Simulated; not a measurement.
# Re4N2, r2SCAN: a self-consistent calculation at fixed positions

Program: an electronic-structure code (development build), plane waves with its own PAW datasets. The cell is a known structure type with other elements put in, then strained and with its atoms displaced. It was generated, and needn't be a real material.

## Input

Lengths are in Å, energies in eV and positions fractional. Keys for the starting density, mixing and convergence are left out.

```yaml
crystal:
  lattice:
    - [3.088697, 0.000175, -0.0016]
    - [0.000282, 4.991019, -0.00396]
    - [-0.002436, -0.003736, 4.700172]
  atoms:
    - { symbol: Re, position: [0.014144, 0.314877, 0.250338] }
    - { symbol: Re, position: [0.516295, 0.179591, 0.753795] }
    - { symbol: Re, position: [0.958535, 0.696159, 0.744778] }
    - { symbol: Re, position: [0.528697, 0.807838, 0.268603] }
    - { symbol: "N", position: [0.967219, 0.98816, 0.013236] }
    - { symbol: "N", position: [0.533851, 0.507271, 0.507569] }
kpoints:
  mp_grid: { grid: [6, 4, 4], shift: [0.0, 0.0, 0.0] }
magnetization:
  spin_polarized: false
scf:
  occupations: { method: gaussian, width: 0.1487 }
  lower_state_search: "off"
hamiltonian:
  pseudopotentials: { kind: paw }
  xc: r2scan
basis:
  ecutwfc: 500
```

## Result

- Free energy: -44289.1119 eV per cell, -7381.5187 eV per atom (its zero depends on the PAW datasets)
- Energy extrapolated to zero smearing: -44289.0878 eV per cell
- Valence electrons: 70
- k-points at the start of the run: 52
- Spin: not polarised

Electrons near each atom are the smooth valence density's integral over a sphere (radii in Å: Re 1.40, N 1.02). The spheres may overlap, only waves up to 11 Å⁻¹ are summed, and the values aren't ionic charges.

| Atom | Electrons |
|---|---|
| Re 1 | 13.94 |
| Re 2 | 13.94 |
| Re 3 | 14.19 |
| Re 4 | 14.20 |
| N 5 | 5.36 |
| N 6 | 5.42 |

Long-wave Fourier components of the smooth valence density, as the integral over the cell of the density times exp(-iG·r), in electrons:

| h k l | d, Å | Re | Im |
|---|---|---|---|
| 0 1 0 | 4.991 | 0.66 | 1.18 |
| 0 0 1 | 4.700 | -1.49 | -0.08 |
| 0 1 -1 | 3.424 | 6.96 | -2.28 |
| 0 1 1 | 3.419 | 6.44 | -0.55 |
| 1 0 0 | 3.089 | -0.13 | 5.32 |
| 1 1 0 | 2.627 | -7.57 | 0.30 |
| 1 -1 0 | 2.626 | -1.70 | 0.46 |
| 1 0 -1 | 2.583 | 7.92 | 0.47 |
| 1 0 1 | 2.580 | 4.19 | -0.91 |
| 0 2 0 | 2.495 | -13.2 | 0.11 |
| 0 0 2 | 2.350 | -18.5 | 0.61 |
| 1 1 -1 | 2.295 | 20.5 | 1.50 |
| 1 -1 -1 | 2.293 | -21.8 | 0.84 |
| 1 -1 1 | 2.293 | 21.9 | -0.54 |

This state isn't known to be the ground state.
